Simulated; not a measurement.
# Sr2GaTaF6, r2SCAN: a self-consistent calculation at fixed positions

Program: an electronic-structure code (development build), plane waves with its own PAW datasets. The cell is a known structure type with other elements put in, at an estimated volume. It was generated, and needn't be a real material.

## Input

Lengths are in Å, energies in eV and positions fractional. Keys for the starting density, mixing and convergence are left out.

```yaml
crystal:
  lattice:
    - [0.0, 5.75079, 0.0]
    - [5.75079, 0.0, 0.0]
    - [2.875395, 2.875395, -4.071628]
  atoms:
    - { symbol: Sr, position: [0.75, 0.25, 0.5] }
    - { symbol: Sr, position: [0.25, 0.75, 0.5] }
    - { symbol: Ga, position: [0.0, 0.0, 0.0] }
    - { symbol: Ta, position: [0.5, 0.5, 0.0] }
    - { symbol: F, position: [0.2499, 0.2499, 0.5002] }
    - { symbol: F, position: [0.7501, 0.7501, 0.4998] }
    - { symbol: F, position: [0.2327, 0.2671, 0.0] }
    - { symbol: F, position: [0.2671, 0.7673, 0.0] }
    - { symbol: F, position: [0.7673, 0.7329, 0.0] }
    - { symbol: F, position: [0.7329, 0.2327, 0.0] }
kpoints:
  mp_grid: { grid: [4, 4, 5], shift: [0.0, 0.0, 0.5] }
magnetization:
  spin_polarized: false
scf:
  occupations: { method: fermi_dirac }
  lower_state_search: "off"
hamiltonian:
  pseudopotentials: { kind: paw }
  xc: r2scan
basis:
  ecutwfc: 500
```

## Result

- Free energy: -25704.6998 eV per cell, -2570.4700 eV per atom (its zero depends on the PAW datasets)
- Energy extrapolated to zero smearing: -25704.5123 eV per cell
- Valence electrons: 88
- k-points at the start of the run: 42
- Spin: not polarised

Electrons near each atom are the smooth valence density's integral over a sphere (radii in Å: Sr 1.40, Ga 1.40, Ta 1.40, F 0.96). The spheres may overlap, only waves up to 11 Å⁻¹ are summed, and the values aren't ionic charges.

| Atom | Electrons |
|---|---|
| Sr 1 | 8.08 |
| Sr 2 | 8.08 |
| Ga 3 | 12.60 |
| Ta 4 | 12.00 |
| F 5 | 6.81 |
| F 6 | 6.81 |
| F 7 | 6.81 |
| F 8 | 6.81 |
| F 9 | 6.81 |
| F 10 | 6.81 |

Long-wave Fourier components of the smooth valence density, as its integral over the cell times exp(-iG·r), in electrons:

| h k l | d, Å | Re | Im |
|---|---|---|---|
| 0 1 0 | 4.697 | 1.32 | 0.00 |
| 0 1 1 | 4.697 | 1.32 | 0.00 |
| 1 0 0 | 4.697 | 1.32 | 0.00 |
| 1 0 1 | 4.697 | 1.32 | 0.00 |
| 0 0 1 | 4.072 | 19.1 | 0.00 |
| 1 1 1 | 4.066 | 18.9 | 0.00 |
| 1 -1 0 | 4.066 | 18.9 | 0.00 |
| 1 1 0 | 2.877 | 13.2 | 0.00 |
| 1 1 2 | 2.877 | 13.2 | 0.00 |
| 1 -1 1 | 2.877 | 13.2 | 0.00 |
| 1 -1 -1 | 2.877 | 13.2 | 0.00 |
| 0 2 1 | 2.875 | 13.9 | 0.00 |
| 2 0 1 | 2.875 | 13.9 | 0.00 |
| 0 1 -1 | 2.455 | 2.93 | 0.00 |

This state isn't known to be the ground state.
